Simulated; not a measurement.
# Sr2Ni2O3, PBE +U: a self-consistent calculation at fixed positions

Program: an electronic-structure code (development build), plane waves with its own PAW datasets. The cell is a crystal's, with a point defect. It was generated, and needn't be a real material.

## Input

Lengths are in Å, energies in eV and positions fractional. Keys for the starting density, mixing and convergence are left out.

```yaml
crystal:
  lattice:
    - [3.566831, 0.008296, 0.007723]
    - [1.764462, -8.187924, -0.018267]
    - [-0.008443, -0.010589, -3.92877]
  atoms:
    - { symbol: Sr, position: [0.317674, 0.344168, 0.749637] }
    - { symbol: Sr, position: [0.644698, 0.65788, 0.26418] }
    - { symbol: Ni, position: [0.091441, 0.877817, 0.732944] }
    - { symbol: Ni, position: [0.899098, 0.097434, 0.203257] }
    - { symbol: O, position: [0.963855, 0.10212, 0.752044] }
    - { symbol: O, position: [0.091748, 0.894599, 0.212702] }
    - { symbol: O, position: [0.797831, 0.343533, 0.276617] }
kpoints:
  mp_grid: { grid: [5, 3, 5], shift: [0.5, 0.0, 0.5] }
magnetization:
  spin_polarized: true
scf:
  occupations: { method: fermi_dirac }
hamiltonian:
  pseudopotentials: { kind: paw }
  xc: pbe
  hubbard:
    projectors: all-electron-ortho-atomic
    sites: [{ species: Ni, l: d, u_eff: 6.11 }]
basis:
  ecutwfc: 420
```

## Result

- Free energy: -20467.0742 eV per cell, -2923.8677 eV per atom (its zero depends on the PAW datasets)
- Energy extrapolated to zero smearing: -20467.0584 eV per cell
- Valence electrons: 74
- k-points at the start of the run: 38
- Spin: collinear
- Total spin moment of the cell: about 0.5 μB

Electrons near each atom are the smooth valence density's integral over a sphere (radii in Å: Sr 1.40, Ni 1.38, O 0.95). The spheres may overlap, only waves up to 11 Å⁻¹ are summed, and the values aren't ionic charges. The spin moments are the program's own, from other spheres that don't overlap.

| Atom | Electrons | Spin moment, μB |
|---|---|---|
| Sr 1 | 8.08 | -0.01 |
| Sr 2 | 8.11 | -0.03 |
| Ni 3 | 18.08 | 0.71 |
| Ni 4 | 18.58 | -0.03 |
| O 5 | 5.74 | 0.01 |
| O 6 | 5.78 | -0.06 |
| O 7 | 5.61 | -0.01 |

Long-wave Fourier components of the smooth valence density, as its integral over the cell times exp(-iG·r), in electrons:

| h k l | d, Å | Re | Im |
|---|---|---|---|
| 0 1 0 | 8.192 | 22.9 | -2.62 |
| 0 2 0 | 4.096 | 1.37 | 6.03 |
| 0 0 1 | 3.929 | 2.57 | -4.11 |
| 0 1 1 | 3.550 | -3.09 | -0.61 |
| 0 1 -1 | 3.535 | 11.1 | -4.47 |
| 1 0 0 | 3.489 | 28.3 | 3.13 |
| 1 1 0 | 3.482 | 36.3 | -2.84 |
| 1 -1 0 | 2.993 | 16.4 | -1.41 |
| 1 2 0 | 2.980 | 28.8 | 3.31 |
| 0 2 1 | 2.843 | -18.7 | -6.43 |
| 0 2 -1 | 2.828 | 22.6 | -2.44 |
| 0 3 0 | 2.731 | -2.95 | -4.06 |
| 1 0 -1 | 2.615 | -18.8 | 0.34 |
| 1 1 -1 | 2.610 | 13.3 | 3.93 |

This state isn't known to be the ground state.
